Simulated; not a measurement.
# InGaFe6, LDA: a self-consistent calculation at fixed positions

Program: an electronic-structure code (development build), plane waves with its own PAW datasets. The cell is a crystal's, with a point defect. It was generated, and needn't be a real material.

## Input

Lengths are in Å, energies in eV and positions fractional. Keys for the starting density, mixing and convergence are left out.

```yaml
crystal:
  lattice:
    - [-3.008571, 6.006467, 2.981875]
    - [3.000884, -0.016252, 3.006692]
    - [2.992612, 2.999244, -0.00798]
  atoms:
    - { symbol: In, position: [0.287064, 0.709392, 0.474804] }
    - { symbol: Ga, position: [0.737259, 0.188689, 0.532309] }
    - { symbol: Fe, position: [0.079533, 0.340825, 0.249392] }
    - { symbol: Fe, position: [0.624673, 0.869831, 0.24737] }
    - { symbol: Fe, position: [0.383322, 0.076404, 0.796695] }
    - { symbol: Fe, position: [0.803904, 0.652941, 0.818326] }
    - { symbol: Fe, position: [0.035049, 0.002655, 0.985309] }
    - { symbol: Fe, position: [0.518289, 0.570093, 0.926193] }
kpoints:
  mp_grid: { grid: [3, 5, 5], shift: [0.5, 0.0, 0.5] }
magnetization:
  spin_polarized: false
scf:
  occupations: { method: fermi_dirac, width: 0.0127 }
  lower_state_search: "off"
hamiltonian:
  pseudopotentials: { kind: paw }
  xc: lda
basis:
  ecutwfc: 420
```

## Result

- Free energy: -35678.2195 eV per cell, -4459.7774 eV per atom (its zero depends on the PAW datasets)
- Energy extrapolated to zero smearing: -35678.2126 eV per cell
- Valence electrons: 122
- k-points at the start of the run: 38
- Spin: not polarised

Electrons near each atom are the smooth valence density's integral over a sphere (radii in Å: In 1.40, Ga 1.40, Fe 1.40). The spheres may overlap, only waves up to 11 Å⁻¹ are summed, and the values aren't ionic charges.

| Atom | Electrons |
|---|---|
| In 1 | 11.90 |
| Ga 2 | 12.71 |
| Fe 3 | 15.68 |
| Fe 4 | 15.98 |
| Fe 5 | 16.04 |
| Fe 6 | 16.22 |
| Fe 7 | 15.66 |
| Fe 8 | 16.35 |

Long-wave Fourier components of the smooth valence density, as its integral over the cell times exp(-iG·r), in electrons:

| h k l | d, Å | Re | Im |
|---|---|---|---|
| 1 0 0 | 6.925 | -7.49 | 6.64 |
| 0 1 0 | 3.632 | 8.61 | 7.54 |
| 1 0 1 | 3.626 | -0.87 | -11.8 |
| 0 1 1 | 3.613 | -3.18 | 7.54 |
| 1 -1 0 | 3.482 | 9.29 | 11.5 |
| 0 0 1 | 3.469 | 14.3 | 5.66 |
| 2 0 0 | 3.462 | 4.30 | -8.55 |
| 1 1 1 | 3.457 | -2.44 | -8.39 |
| 2 0 1 | 3.005 | -3.67 | -11.2 |
| 1 1 0 | 3.004 | -7.14 | -16.4 |
| 1 -1 -1 | 2.999 | -2.57 | -20.0 |
| 2 -1 0 | 2.764 | 4.96 | 5.75 |
| 1 0 -1 | 2.754 | 5.28 | 9.30 |
| 2 1 1 | 2.747 | -1.91 | 3.13 |

This state isn't known to be the ground state.
